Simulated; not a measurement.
# Cr2Mn4O8, r2SCAN: a self-consistent calculation at fixed positions

Program: an electronic-structure code (development build), plane waves with its own PAW datasets. The cell is a known structure type with other elements put in, at an estimated volume. It was generated, and needn't be a real material.

## Input

Lengths are in Å, energies in eV and positions fractional. Keys for the starting density, mixing and convergence are left out.

```yaml
crystal:
  lattice:
    - [0.0, 4.35364254, 4.35364254]
    - [4.35364254, 0.0, 4.35364254]
    - [4.35364254, 4.35364254, 0.0]
  atoms:
    - { symbol: Cr, position: [0.125, 0.125, 0.125] }
    - { symbol: Cr, position: [0.875, 0.875, 0.875] }
    - { symbol: Mn, position: [0.5, 0.5, 0.5] }
    - { symbol: Mn, position: [0.0, 0.5, 0.5] }
    - { symbol: Mn, position: [0.5, 0.5, 0.0] }
    - { symbol: Mn, position: [0.5, 0.0, 0.5] }
    - { symbol: O, position: [0.2611, 0.2611, 0.2611] }
    - { symbol: O, position: [0.2833, 0.7389, 0.7389] }
    - { symbol: O, position: [0.2611, 0.2611, 0.7167] }
    - { symbol: O, position: [0.7389, 0.2833, 0.7389] }
    - { symbol: O, position: [0.7167, 0.2611, 0.2611] }
    - { symbol: O, position: [0.7389, 0.7389, 0.7389] }
    - { symbol: O, position: [0.2611, 0.7167, 0.2611] }
    - { symbol: O, position: [0.7389, 0.7389, 0.2833] }
kpoints:
  mp_grid: { grid: [4, 4, 4], shift: [0.0, 0.0, 0.0] }
magnetization:
  spin_polarized: false
scf:
  occupations: { method: gaussian, width: 0.2504 }
  lower_state_search: "off"
hamiltonian:
  pseudopotentials: { kind: paw }
  xc: r2scan
basis:
  ecutwfc: 500
```

## Result

- Free energy: -26923.0288 eV per cell, -1923.0735 eV per atom (its zero depends on the PAW datasets)
- Energy extrapolated to zero smearing: -26922.5385 eV per cell
- Valence electrons: 136
- k-points at the start of the run: 8
- Spin: not polarised

Electrons near each atom are the smooth valence density's integral over a sphere (radii in Å: Cr 1.40, Mn 1.40, O 0.95). The spheres may overlap, only waves up to 11 Å⁻¹ are summed, and the values aren't ionic charges.

| Atom | Electrons |
|---|---|
| Cr 1 | 13.19 |
| Cr 2 | 13.19 |
| Mn 3 | 14.61 |
| Mn 4 | 14.61 |
| Mn 5 | 14.61 |
| Mn 6 | 14.61 |
| O 7 | 5.65 |
| O 8 | 5.65 |
| O 9 | 5.65 |
| O 10 | 5.65 |
| O 11 | 5.65 |
| O 12 | 5.65 |
| O 13 | 5.65 |
| O 14 | 5.65 |

Long-wave Fourier components of the smooth valence density, as its integral over the cell times exp(-iG·r), in electrons:

| h k l | d, Å | Re | Im |
|---|---|---|---|
| 0 0 1 | 5.027 | -13.6 | 0.00 |
| 0 1 0 | 5.027 | -13.6 | 0.00 |
| 1 0 0 | 5.027 | -13.6 | 0.00 |
| 1 1 1 | 5.027 | 13.6 | 0.00 |
| 0 1 -1 | 3.079 | 19.5 | 0.00 |
| 1 0 -1 | 3.079 | 19.5 | 0.00 |
| 1 1 2 | 3.079 | -19.5 | 0.00 |
| 1 2 1 | 3.079 | -19.5 | 0.00 |
| 1 -1 0 | 3.079 | 19.5 | 0.00 |
| 2 1 1 | 3.079 | -19.5 | 0.00 |
| 0 1 2 | 2.625 | -29.9 | 0.00 |
| 0 2 1 | 2.625 | -29.9 | 0.00 |
| 1 0 2 | 2.625 | -29.9 | 0.00 |
| 1 1 -1 | 2.625 | 29.9 | 0.00 |

This state isn't known to be the ground state.
